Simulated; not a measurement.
# NaN3Fe2, PBE with spin-orbit coupling: a self-consistent calculation at fixed positions

Program: an electronic-structure code (development build), plane waves with its own PAW datasets. The cell is a known structure type with other elements put in, then strained and with its atoms displaced. It was generated, and needn't be a real material.

## Input

Lengths are in Å, energies in eV and positions fractional. Keys for the starting density, mixing and convergence are left out.

```yaml
crystal:
  lattice:
    - [3.064237, -0.040142, -0.085053]
    - [-1.566883, 2.681031, 0.125841]
    - [-0.217113, 0.245576, 8.179615]
  atoms:
    - { symbol: Na, position: [0.984665, 0.965958, 0.519151] }
    - { symbol: "N", position: [0.29331, 0.615912, 0.654293] }
    - { symbol: "N", position: [0.647956, 0.239032, 0.349151] }
    - { symbol: "N", position: [0.940373, 0.026709, 0.014506] }
    - { symbol: Fe, position: [0.306131, 0.5855, 0.167425], spin: 4, spin_axis: [-0.02652, 0.03, 0.9992] }
    - { symbol: Fe, position: [0.635679, 0.303285, 0.841005], spin: 4, spin_axis: [-0.02652, 0.03, 0.9992] }
kpoints:
  mp_grid: { grid: [7, 7, 3], shift: [0.0, 0.0, 0.5] }
magnetization:
  noncollinear: true
  spin_orbit: true
scf:
  occupations: { method: fermi_dirac }
hamiltonian:
  pseudopotentials: { kind: paw_fr }
  xc: pbe
basis:
  ecutwfc: 420
```

## Result

- Free energy: -11594.0207 eV per cell, -1932.3368 eV per atom (its zero depends on the PAW datasets)
- Energy extrapolated to zero smearing: -11593.9380 eV per cell
- Valence electrons: 56
- k-points at the start of the run: 147
- Spin: spinor wavefunctions
- Total spin moment of the cell: about (0.7, 0.1, 3.4) μB

Electrons near each atom are the smooth valence density's integral over a sphere (radii in Å: Na 1.40, N 1.02, Fe 1.40). The spheres may overlap, only waves up to 11 Å⁻¹ are summed, and the values aren't ionic charges. The spin moments are the program's own, under a smooth weight round each atom that overlaps its neighbours', so an atom can show some of a neighbour's spin and they needn't add up to the total.

| Atom | Electrons | Spin moment (x, y, z), μB |
|---|---|---|
| Na 1 | 9.18 | 0.00, -0.01, -0.04 |
| N 2 | 4.54 | 0.11, -0.18, -0.18 |
| N 3 | 4.48 | -0.19, 0.19, -0.17 |
| N 4 | 4.74 | 0.09, -0.03, 0.28 |
| Fe 5 | 15.44 | 1.62, -1.63, 1.38 |
| Fe 6 | 15.28 | -0.90, 1.72, 2.15 |

Long-wave Fourier components of the smooth valence density, as its integral over the cell times exp(-iG·r), in electrons:

| h k l | d, Å | Re | Im |
|---|---|---|---|
| 0 0 1 | 8.159 | 6.41 | 0.24 |
| 0 0 2 | 4.080 | -3.47 | -1.85 |
| 0 0 3 | 2.720 | -18.3 | 2.91 |
| 1 -1 0 | 2.679 | -2.11 | 3.14 |
| 0 1 0 | 2.657 | -5.33 | -4.68 |
| 1 0 0 | 2.625 | -3.95 | -0.73 |
| 1 -1 -1 | 2.606 | -18.4 | 3.13 |
| 0 1 1 | 2.572 | 0.32 | -0.53 |
| 1 0 -1 | 2.510 | 3.18 | 1.44 |
| 1 -1 1 | 2.490 | 7.67 | 0.59 |
| 1 0 1 | 2.487 | -17.9 | -1.23 |
| 0 1 -1 | 2.482 | -16.6 | -7.12 |
| 1 -1 -2 | 2.323 | -7.36 | 4.51 |
| 0 1 2 | 2.290 | 30.3 | 6.46 |

This state isn't known to be the ground state.
